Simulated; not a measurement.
# Os4V2, HSE06: a self-consistent calculation at fixed positions

Program: an electronic-structure code (development build), plane waves with its own PAW datasets. The cell is a known structure type with other elements put in, at an estimated volume. It was generated, and needn't be a real material.

## Input

Lengths are in Å, energies in eV and positions fractional. Keys for the starting density, mixing and convergence are left out.

```yaml
crystal:
  lattice:
    - [0.0, 3.420945, 3.420945]
    - [3.420945, 0.0, 3.420945]
    - [3.420945, 3.420945, 0.0]
  atoms:
    - { symbol: Os, position: [0.625, 0.625, 0.625] }
    - { symbol: Os, position: [0.125, 0.625, 0.625] }
    - { symbol: Os, position: [0.625, 0.625, 0.125] }
    - { symbol: Os, position: [0.625, 0.125, 0.625] }
    - { symbol: V, position: [0.0, 0.0, 0.0] }
    - { symbol: V, position: [0.25, 0.25, 0.25] }
kpoints:
  mp_grid: { grid: [3, 3, 3], shift: [0, 0, 0] }
magnetization:
  spin_polarized: false
scf:
  occupations: { method: fermi_dirac }
hamiltonian:
  pseudopotentials: { kind: paw }
  xc: hse06
basis:
  ecutwfc: 420
```

## Result

The hybrid ran on the mesh above. Its free energy and density were then corrected to a 5×5×5 mesh, by adding the change that a PBE run showed between the two meshes.

- Free energy: -51361.7915 eV per cell, -8560.2986 eV per atom (its zero depends on the PAW datasets)
- Valence electrons: 90
- k-points at the start of the run: 4
- Spin: not polarised

Electrons near each atom are the smooth valence density's integral over a sphere (radii in Å: Os 1.40, V 1.40). The spheres may overlap, only waves up to 11 Å⁻¹ are summed, and the values aren't ionic charges.

| Atom | Electrons |
|---|---|
| Os 1 | 15.87 |
| Os 2 | 15.87 |
| Os 3 | 15.87 |
| Os 4 | 15.87 |
| V 5 | 12.28 |
| V 6 | 12.28 |

Long-wave Fourier components of the smooth valence density, as its integral over the cell times exp(-iG·r), in electrons:

| h k l | d, Å | Re | Im |
|---|---|---|---|
| 0 0 1 | 3.950 | -6.24 | 6.24 |
| 0 1 0 | 3.950 | -6.24 | 6.24 |
| 1 0 0 | 3.950 | -6.24 | 6.24 |
| 1 1 1 | 3.950 | -6.24 | -6.24 |
| 0 1 -1 | 2.419 | 13.7 | 0.00 |
| 1 0 -1 | 2.419 | 13.7 | 0.00 |
| 1 1 2 | 2.419 | 13.7 | 0.00 |
| 1 2 1 | 2.419 | 13.7 | 0.00 |
| 1 -1 0 | 2.419 | 13.7 | 0.00 |
| 2 1 1 | 2.419 | 13.7 | 0.00 |
| 0 1 2 | 2.063 | 13.4 | 13.4 |
| 0 2 1 | 2.063 | 13.4 | 13.4 |
| 1 0 2 | 2.063 | 13.4 | 13.4 |
| 1 2 0 | 2.063 | 13.4 | 13.4 |

This state isn't known to be the ground state.
